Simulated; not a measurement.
# La2GeMgO6, PBE: a self-consistent calculation at fixed positions

Program: an electronic-structure code (development build), plane waves with its own PAW datasets. The cell is strained, with displaced atoms. It was generated, and needn't be a real material.

## Input

Lengths are in Å, energies in eV and positions fractional. Keys for the starting density, mixing and convergence are left out.

```yaml
crystal:
  lattice:
    - [2.753927, 1.603305, 4.468665]
    - [-2.770351, 1.607324, 4.477414]
    - [-0.004731, -3.247857, 4.486373]
  atoms:
    - { symbol: La, position: [0.741173, 0.764637, 0.748709] }
    - { symbol: Ge, position: [0.525609, 0.50719, 0.514413] }
    - { symbol: Mg, position: [0.021267, 0.020602, 0.948774] }
    - { symbol: O, position: [0.655663, 0.252389, 0.795575] }
    - { symbol: O, position: [0.821767, 0.698612, 0.269836] }
    - { symbol: O, position: [0.220114, 0.818208, 0.666831] }
    - { symbol: O, position: [0.252074, 0.324278, 0.726342] }
    - { symbol: O, position: [0.75279, 0.168505, 0.369878] }
    - { symbol: O, position: [0.346836, 0.710172, 0.216511] }
    - { symbol: La, position: [0.255138, 0.25849, 0.25844] }
kpoints:
  mp_grid: { grid: [4, 4, 4], shift: [0.0, 0.0, 0.0] }
magnetization:
  spin_polarized: false
scf:
  occupations: { method: fermi_dirac }
  lower_state_search: "off"
hamiltonian:
  pseudopotentials: { kind: paw }
  xc: pbe
basis:
  ecutwfc: 420
```

## Result

- Free energy: -22134.3839 eV per cell, -2213.4384 eV per atom (its zero depends on the PAW datasets)
- Energy extrapolated to zero smearing: -22134.3839 eV per cell
- Valence electrons: 82
- k-points at the start of the run: 36
- Spin: not polarised

Electrons near each atom are the smooth valence density's integral over a sphere (radii in Å: La 1.40, Ge 1.40, Mg 1.40, O 0.95). The spheres may overlap, only waves up to 11 Å⁻¹ are summed, and the values aren't ionic charges.

| Atom | Electrons |
|---|---|
| La 1 | 8.31 |
| Ge 2 | 15.11 |
| Mg 3 | 9.60 |
| O 4 | 5.87 |
| O 5 | 5.72 |
| O 6 | 5.78 |
| O 7 | 5.78 |
| O 8 | 5.74 |
| O 9 | 5.72 |
| La 10 | 8.20 |

Long-wave Fourier components of the smooth valence density, as its integral over the cell times exp(-iG·r), in electrons:

| h k l | d, Å | Re | Im |
|---|---|---|---|
| 0 0 1 | 4.572 | -9.17 | 4.25 |
| 0 1 0 | 4.524 | -3.57 | -0.21 |
| 1 0 0 | 4.511 | -6.32 | 0.28 |
| 1 1 1 | 4.477 | -7.52 | 3.51 |
| 1 1 0 | 3.923 | 15.5 | 1.75 |
| 0 1 1 | 3.914 | 16.2 | 2.09 |
| 1 0 1 | 3.907 | 13.9 | -2.96 |
| 0 1 -1 | 2.794 | 10.2 | -3.06 |
| 1 0 -1 | 2.790 | 12.3 | -2.68 |
| 1 1 2 | 2.769 | 16.0 | -3.71 |
| 1 -1 0 | 2.762 | 16.2 | -1.16 |
| 1 2 1 | 2.752 | 14.9 | -0.65 |
| 2 1 1 | 2.744 | 16.6 | -0.39 |
| 1 1 -1 | 2.386 | -2.00 | -4.10 |

This state isn't known to be the ground state.
